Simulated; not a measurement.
# Tl2Ni2Tb, r2SCAN: a self-consistent calculation at fixed positions

Program: an electronic-structure code (development build), plane waves with its own PAW datasets. The cell is a known structure type with other elements put in, then strained and with its atoms displaced. It was generated, and needn't be a real material.

## Input

Lengths are in Å, energies in eV and positions fractional. Keys for the starting density, mixing and convergence are left out.

```yaml
crystal:
  lattice:
    - [0.085526, 4.078605, 0.034932]
    - [4.07451, 0.085526, -0.012196]
    - [2.094764, 2.039829, -4.945182]
  atoms:
    - { symbol: Tl, position: [0.354393, 0.305433, 0.243404] }
    - { symbol: Tl, position: [0.673969, 0.570389, 0.767128] }
    - { symbol: Ni, position: [0.722653, 0.199449, 0.558127] }
    - { symbol: Ni, position: [0.277432, 0.744313, 0.470254] }
    - { symbol: Tb, position: [0.015211, 0.032606, 0.972902] }
kpoints:
  mp_grid: { grid: [5, 5, 4], shift: [0.5, 0.5, 0.0] }
magnetization:
  spin_polarized: false
scf:
  occupations: { method: gaussian, width: 0.0103 }
  lower_state_search: standard
hamiltonian:
  pseudopotentials: { kind: paw }
  xc: r2scan
basis:
  ecutwfc: 500
```

## Result

- Free energy: -44554.9690 eV per cell, -8910.9938 eV per atom (its zero depends on the PAW datasets)
- Energy extrapolated to zero smearing: -44554.9688 eV per cell
- Valence electrons: 81
- k-points at the start of the run: 51
- Spin: not polarised

Electrons near each atom are the smooth valence density's integral over a sphere (radii in Å: Tl 1.40, Ni 1.38, Tb 1.40). The spheres may overlap, only waves up to 11 Å⁻¹ are summed, and the values aren't ionic charges.

| Atom | Electrons |
|---|---|
| Tl 1 | 12.08 |
| Tl 2 | 12.16 |
| Ni 3 | 18.15 |
| Ni 4 | 18.21 |
| Tb 5 | 16.97 |

Long-wave Fourier components of the smooth valence density, as its integral over the cell times exp(-iG·r), in electrons:

| h k l | d, Å | Re | Im |
|---|---|---|---|
| 0 0 1 | 4.956 | -14.3 | 5.34 |
| 1 0 0 | 3.792 | -0.87 | -0.47 |
| 0 1 1 | 3.775 | 4.98 | -4.84 |
| 0 1 0 | 3.758 | 6.79 | -6.39 |
| 1 0 1 | 3.747 | -4.59 | 3.14 |
| 1 1 1 | 2.943 | -3.42 | -0.46 |
| 1 -1 0 | 2.822 | -3.95 | 0.01 |
| 1 0 -1 | 2.588 | 30.0 | -2.22 |
| 0 1 2 | 2.574 | 5.97 | 3.43 |
| 0 1 -1 | 2.558 | 6.62 | -3.22 |
| 1 0 2 | 2.545 | 23.3 | 0.09 |
| 1 1 0 | 2.539 | 30.2 | 0.32 |
| 1 1 2 | 2.522 | 38.5 | 1.36 |
| 0 0 2 | 2.478 | 19.0 | 0.28 |

This state isn't known to be the ground state.
